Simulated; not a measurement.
# ZrRu3B2, PBE: a self-consistent calculation at fixed positions

Program: an electronic-structure code (development build), plane waves with its own PAW datasets. The cell is disordered. It was generated, and needn't be a real material.

## Input

Lengths are in Å, energies in eV and positions fractional. Keys for the starting density, mixing and convergence are left out.

```yaml
crystal:
  lattice:
    - [4.236736, 0.73175, -0.058149]
    - [-0.66043, 3.71488, 0.080391]
    - [-0.709502, -0.813109, 4.378772]
  atoms:
    - { symbol: Zr, position: [0.812899, 0.402783, 0.309171] }
    - { symbol: Ru, position: [0.878389, 0.757303, 0.869318] }
    - { symbol: Ru, position: [0.371375, 0.509848, 0.851927] }
    - { symbol: Ru, position: [0.464841, 0.998436, 0.531623] }
    - { symbol: B, position: [0.305958, 0.530444, 0.290538] }
    - { symbol: B, position: [0.213553, 0.111308, 0.119972] }
kpoints:
  mp_grid: { grid: [4, 5, 4], shift: [0.0, 0.5, 0.5] }
magnetization:
  spin_polarized: false
scf:
  occupations: { method: cold, width: 0.0363 }
  lower_state_search: "off"
hamiltonian:
  pseudopotentials: { kind: paw }
  xc: pbe
basis:
  ecutwfc: 420
```

## Result

- Free energy: -22127.9475 eV per cell, -3687.9913 eV per atom (its zero depends on the PAW datasets)
- Energy extrapolated to zero smearing: -22127.9474 eV per cell
- Valence electrons: 66
- k-points at the start of the run: 40
- Spin: not polarised

Electrons near each atom are the smooth valence density's integral over a sphere (radii in Å: Zr 1.40, Ru 1.40, B 1.15). The spheres may overlap, only waves up to 11 Å⁻¹ are summed, and the values aren't ionic charges.

| Atom | Electrons |
|---|---|
| Zr 1 | 10.73 |
| Ru 2 | 15.93 |
| Ru 3 | 16.04 |
| Ru 4 | 15.98 |
| B 5 | 3.67 |
| B 6 | 3.43 |

Long-wave Fourier components of the smooth valence density, as its integral over the cell times exp(-iG·r), in electrons:

| h k l | d, Å | Re | Im |
|---|---|---|---|
| 0 0 1 | 4.380 | 1.69 | 10.2 |
| 1 0 0 | 4.212 | -8.64 | 0.61 |
| 0 1 0 | 3.740 | -5.99 | 7.13 |
| 1 0 -1 | 3.397 | 6.13 | 4.10 |
| 0 1 -1 | 3.052 | -0.93 | 7.68 |
| 1 -1 0 | 2.842 | 0.17 | -3.71 |
| 1 0 1 | 2.770 | 12.6 | -3.67 |
| 1 1 0 | 2.754 | -6.74 | 5.42 |
| 0 1 1 | 2.674 | -20.8 | 6.15 |
| 1 1 -1 | 2.618 | 20.2 | 12.3 |
| 1 -1 -1 | 2.423 | 18.2 | -7.68 |
| 1 -1 1 | 2.347 | 13.3 | 10.6 |
| 0 0 2 | 2.190 | 0.39 | 12.7 |
| 1 0 -2 | 2.126 | -2.57 | -5.50 |

This state isn't known to be the ground state.
